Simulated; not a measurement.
# YRbS2, PBE: a self-consistent calculation at fixed positions

Program: an electronic-structure code (development build), plane waves with its own PAW datasets. The cell is strained, with displaced atoms. It was generated, and needn't be a real material.

## Input

Lengths are in Å, energies in eV and positions fractional. Keys for the starting density, mixing and convergence are left out.

```yaml
crystal:
  lattice:
    - [4.066166, 0.003072, 0.080989]
    - [-2.030422, 3.532454, -0.124447]
    - [-1.879827, 0.994084, 7.401086]
  atoms:
    - { symbol: "Y", position: [0.509382, 0.506655, 0.492982] }
    - { symbol: Rb, position: [0.958534, 0.000349, 0.000507] }
    - { symbol: S, position: [0.229636, 0.766566, 0.708386] }
    - { symbol: S, position: [0.776236, 0.234238, 0.322366] }
kpoints:
  mp_grid: { grid: [5, 5, 3], shift: [0.5, 0.5, 0.5] }
magnetization:
  spin_polarized: false
scf:
  occupations: { method: fermi_dirac }
  lower_state_search: "off"
hamiltonian:
  pseudopotentials: { kind: paw }
  xc: pbe
basis:
  ecutwfc: 420
```

## Result

- Free energy: -8927.4361 eV per cell, -2231.8590 eV per atom (its zero depends on the PAW datasets)
- Energy extrapolated to zero smearing: -8927.4361 eV per cell
- Valence electrons: 32
- k-points at the start of the run: 38
- Spin: not polarised

Electrons near each atom are the smooth valence density's integral over a sphere (radii in Å: Y 1.40, Rb 1.40, S 1.32). The spheres may overlap, only waves up to 11 Å⁻¹ are summed, and the values aren't ionic charges.

| Atom | Electrons |
|---|---|
| Y 1 | 8.84 |
| Rb 2 | 7.49 |
| S 3 | 5.36 |
| S 4 | 5.46 |

Long-wave Fourier components of the smooth valence density, as the integral over the cell of the density times exp(-iG·r), in electrons:

| h k l | d, Å | Re | Im |
|---|---|---|---|
| 0 0 1 | 7.459 | -5.48 | -0.01 |
| 0 0 2 | 3.729 | 6.24 | 1.60 |
| 0 1 0 | 3.514 | -0.39 | 0.23 |
| 1 0 0 | 3.490 | -0.24 | 1.63 |
| 1 -1 -1 | 3.444 | -0.48 | 1.71 |
| 1 -1 0 | 3.414 | 4.23 | 1.25 |
| 1 0 -1 | 3.353 | 4.15 | 0.14 |
| 0 1 1 | 3.321 | 4.42 | 0.59 |
| 0 1 -1 | 3.053 | 14.6 | 0.04 |
| 1 0 1 | 2.998 | 14.0 | 0.42 |
| 1 -1 -2 | 2.902 | 13.3 | 1.37 |
| 1 -1 1 | 2.848 | 1.60 | 0.56 |
| 1 0 -2 | 2.755 | 1.31 | 2.12 |
| 0 1 2 | 2.709 | 1.47 | -0.74 |

This state isn't known to be the ground state.
